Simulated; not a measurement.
# Ba3In2Se2O5, r2SCAN: a self-consistent calculation at fixed positions

Program: an electronic-structure code (development build), plane waves with its own PAW datasets. The cell is a known structure type with other elements put in, at an estimated volume. It was generated, and needn't be a real material.

## Input

Lengths are in Å, energies in eV and positions fractional. Keys for the starting density, mixing and convergence are left out.

```yaml
crystal:
  lattice:
    - [0.0, 4.171242, 0.0]
    - [4.171242, 0.0, 0.0]
    - [2.085621, 2.085621, -12.274237]
  atoms:
    - { symbol: Ba, position: [0.5, 0.5, 0.0] }
    - { symbol: Ba, position: [0.3386, 0.3386, 0.3228] }
    - { symbol: Ba, position: [0.6614, 0.6614, 0.6772] }
    - { symbol: In, position: [0.0822, 0.0822, 0.8356] }
    - { symbol: In, position: [0.9178, 0.9178, 0.1644] }
    - { symbol: Se, position: [0.2053, 0.2053, 0.5894] }
    - { symbol: Se, position: [0.7947, 0.7947, 0.4106] }
    - { symbol: O, position: [0.594, 0.094, 0.812] }
    - { symbol: O, position: [0.094, 0.594, 0.812] }
    - { symbol: O, position: [0.406, 0.906, 0.188] }
    - { symbol: O, position: [0.906, 0.406, 0.188] }
    - { symbol: O, position: [0.0, 0.0, 0.0] }
kpoints:
  mp_grid: { grid: [5, 5, 2], shift: [0.5, 0.5, 0.0] }
magnetization:
  spin_polarized: false
scf:
  occupations: { method: fermi_dirac }
  lower_state_search: "off"
hamiltonian:
  pseudopotentials: { kind: paw }
  xc: r2scan
basis:
  ecutwfc: 500
```

## Result

- Free energy: -42926.6804 eV per cell, -3577.2234 eV per atom (its zero depends on the PAW datasets)
- Energy extrapolated to zero smearing: -42926.5643 eV per cell
- Valence electrons: 118
- k-points at the start of the run: 18
- Spin: not polarised

Electrons near each atom are the smooth valence density's integral over a sphere (radii in Å: Ba 1.40, In 1.40, Se 1.40, O 0.95). The spheres may overlap, only waves up to 11 Å⁻¹ are summed, and the values aren't ionic charges.

| Atom | Electrons |
|---|---|
| Ba 1 | 7.34 |
| Ba 2 | 7.50 |
| Ba 3 | 7.50 |
| In 4 | 11.85 |
| In 5 | 11.85 |
| Se 6 | 14.98 |
| Se 7 | 14.98 |
| O 8 | 5.71 |
| O 9 | 5.71 |
| O 10 | 5.71 |
| O 11 | 5.71 |
| O 12 | 5.77 |

Long-wave Fourier components of the smooth valence density, as its integral over the cell times exp(-iG·r), in electrons:

| h k l | d, Å | Re | Im |
|---|---|---|---|
| 0 0 1 | 12.274 | 2.34 | 0.00 |
| 0 0 2 | 6.137 | -10.3 | 0.00 |
| 0 1 0 | 4.112 | 17.5 | 0.00 |
| 0 1 1 | 4.112 | 17.5 | 0.00 |
| 1 0 0 | 4.112 | 17.5 | 0.00 |
| 1 0 1 | 4.112 | 17.5 | 0.00 |
| 0 0 3 | 4.091 | -13.9 | 0.00 |
| 0 1 2 | 3.716 | -8.03 | 0.00 |
| 0 1 -1 | 3.716 | -8.03 | 0.00 |
| 1 0 2 | 3.716 | -8.03 | 0.00 |
| 1 0 -1 | 3.716 | -8.03 | 0.00 |
| 0 1 3 | 3.179 | 7.30 | 0.00 |
| 0 1 -2 | 3.179 | 7.30 | 0.00 |
| 1 0 3 | 3.179 | 7.30 | 0.00 |

This state isn't known to be the ground state.
